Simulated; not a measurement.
# PSc, r2SCAN: a self-consistent calculation at fixed positions

Program: an electronic-structure code (development build), plane waves with its own PAW datasets. The cell is a known structure type with other elements put in, then strained and with its atoms displaced. It was generated, and needn't be a real material.

## Input

Lengths are in Å, energies in eV and positions fractional. Keys for the starting density, mixing and convergence are left out.

```yaml
crystal:
  lattice:
    - [-0.035031, 2.66204, 2.763504]
    - [2.62261, -0.007006, 2.735478]
    - [2.692545, 2.703949, -0.07694]
  atoms:
    - { symbol: P, position: [0.507589, 0.500012, 0.476475] }
    - { symbol: Sc, position: [0.98055, 0.050312, 0.904021] }
kpoints:
  mp_grid: { grid: [6, 6, 6], shift: [0.0, 0.0, 0.0] }
magnetization:
  spin_polarized: false
scf:
  occupations: { method: fermi_dirac, width: 0.0381 }
  lower_state_search: "off"
hamiltonian:
  pseudopotentials: { kind: paw }
  xc: r2scan
basis:
  ecutwfc: 500
```

## Result

- Free energy: -2902.8628 eV per cell, -1451.4314 eV per atom (its zero depends on the PAW datasets)
- Energy extrapolated to zero smearing: -2902.8627 eV per cell
- Valence electrons: 16
- k-points at the start of the run: 112
- Spin: not polarised

Electrons near each atom are the smooth valence density's integral over a sphere (radii in Å: P 1.39, Sc 1.40). The spheres may overlap, only waves up to 11 Å⁻¹ are summed, and the values aren't ionic charges.

| Atom | Electrons |
|---|---|
| P 1 | 4.69 |
| Sc 2 | 9.52 |

Long-wave Fourier components of the smooth valence density, as the integral over the cell of the density times exp(-iG·r), in electrons:

| h k l | d, Å | Re | Im |
|---|---|---|---|
| 0 0 1 | 3.207 | 3.31 | 3.48 |
| 1 0 0 | 3.142 | 4.41 | 0.91 |
| 0 1 0 | 3.099 | 4.12 | -2.04 |
| 1 1 1 | 3.090 | 3.92 | 2.39 |
| 1 1 0 | 2.786 | 7.35 | -1.21 |
| 1 0 1 | 2.686 | 5.58 | 3.84 |
| 0 1 1 | 2.674 | 6.76 | 1.79 |
| 1 0 -1 | 1.967 | 3.76 | -1.88 |
| 0 1 -1 | 1.951 | 2.60 | -3.13 |
| 2 1 1 | 1.917 | 3.46 | 1.92 |
| 1 1 2 | 1.907 | 2.14 | 3.21 |
| 1 2 1 | 1.893 | 3.90 | 0.36 |
| 1 -1 0 | 1.883 | 3.45 | 1.55 |
| 1 1 -1 | 1.697 | 2.29 | -2.32 |

This state isn't known to be the ground state.
